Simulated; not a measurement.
# ZnF6Ge, a composed functional: a self-consistent calculation at fixed positions

Program: an electronic-structure code (development build), plane waves with its own PAW datasets. The cell is a known structure type with other elements put in, then strained and with its atoms displaced. It was generated, and needn't be a real material.

## Input

Lengths are in Å, energies in eV and positions fractional. Keys for the starting density, mixing and convergence are left out.

```yaml
crystal:
  lattice:
    - [5.19928, -0.010148, 0.010209]
    - [-2.608428, 4.437965, -0.021973]
    - [-2.593565, 1.465525, 4.458124]
  atoms:
    - { symbol: Zn, position: [0.507555, 0.503867, 0.491284] }
    - { symbol: F, position: [0.433255, 0.988362, 0.23661] }
    - { symbol: F, position: [0.997144, 0.171176, 0.235579] }
    - { symbol: F, position: [0.794704, 0.573315, 0.233932] }
    - { symbol: F, position: [0.589849, 0.0174, 0.76714] }
    - { symbol: F, position: [0.995582, 0.811746, 0.748269] }
    - { symbol: F, position: [0.211904, 0.429064, 0.759083] }
    - { symbol: Ge, position: [0.008737, 0.994814, 0.017035] }
kpoints:
  mp_grid: { grid: [4, 4, 4], shift: [0.5, 0.0, 0.5] }
magnetization:
  spin_polarized: false
scf:
  occupations: { method: cold, width: 0.1939 }
  lower_state_search: "off"
hamiltonian:
  pseudopotentials: { kind: paw }
  xc: { exchange: slater, correlation: lda }
basis:
  ecutwfc: 420
```

## Result

- Free energy: -12223.5417 eV per cell, -1527.9427 eV per atom (its zero depends on the PAW datasets)
- Energy extrapolated to zero smearing: -12223.5417 eV per cell
- Valence electrons: 68
- k-points at the start of the run: 32
- Spin: not polarised

Electrons near each atom are the smooth valence density's integral over a sphere (radii in Å: Zn 1.40, F 0.96, Ge 1.40). The spheres may overlap, only waves up to 11 Å⁻¹ are summed, and the values aren't ionic charges.

| Atom | Electrons |
|---|---|
| Zn 1 | 10.54 |
| F 2 | 6.61 |
| F 3 | 6.65 |
| F 4 | 6.62 |
| F 5 | 6.61 |
| F 6 | 6.60 |
| F 7 | 6.59 |
| Ge 8 | 13.63 |

Long-wave Fourier components of the smooth valence density, as its integral over the cell times exp(-iG·r), in electrons:

| h k l | d, Å | Re | Im |
|---|---|---|---|
| 0 0 1 | 4.469 | 4.11 | -1.59 |
| 1 -1 -1 | 4.250 | 6.57 | 1.25 |
| 1 0 0 | 4.246 | 6.09 | 0.88 |
| 0 1 0 | 4.218 | 7.89 | 0.74 |
| 1 -1 0 | 3.744 | 15.9 | -0.70 |
| 1 0 -1 | 3.724 | 13.2 | -0.21 |
| 0 1 1 | 3.684 | 15.4 | -1.60 |
| 0 1 -1 | 2.683 | 20.8 | 0.79 |
| 1 0 1 | 2.683 | 21.3 | -0.87 |
| 1 -1 -2 | 2.677 | 21.0 | 0.49 |
| 2 -1 -1 | 2.600 | 1.93 | -0.01 |
| 1 -2 -1 | 2.574 | 2.23 | 0.74 |
| 1 1 0 | 2.565 | 5.77 | 0.48 |
| 1 -1 1 | 2.310 | -4.01 | -1.44 |

This state isn't known to be the ground state.
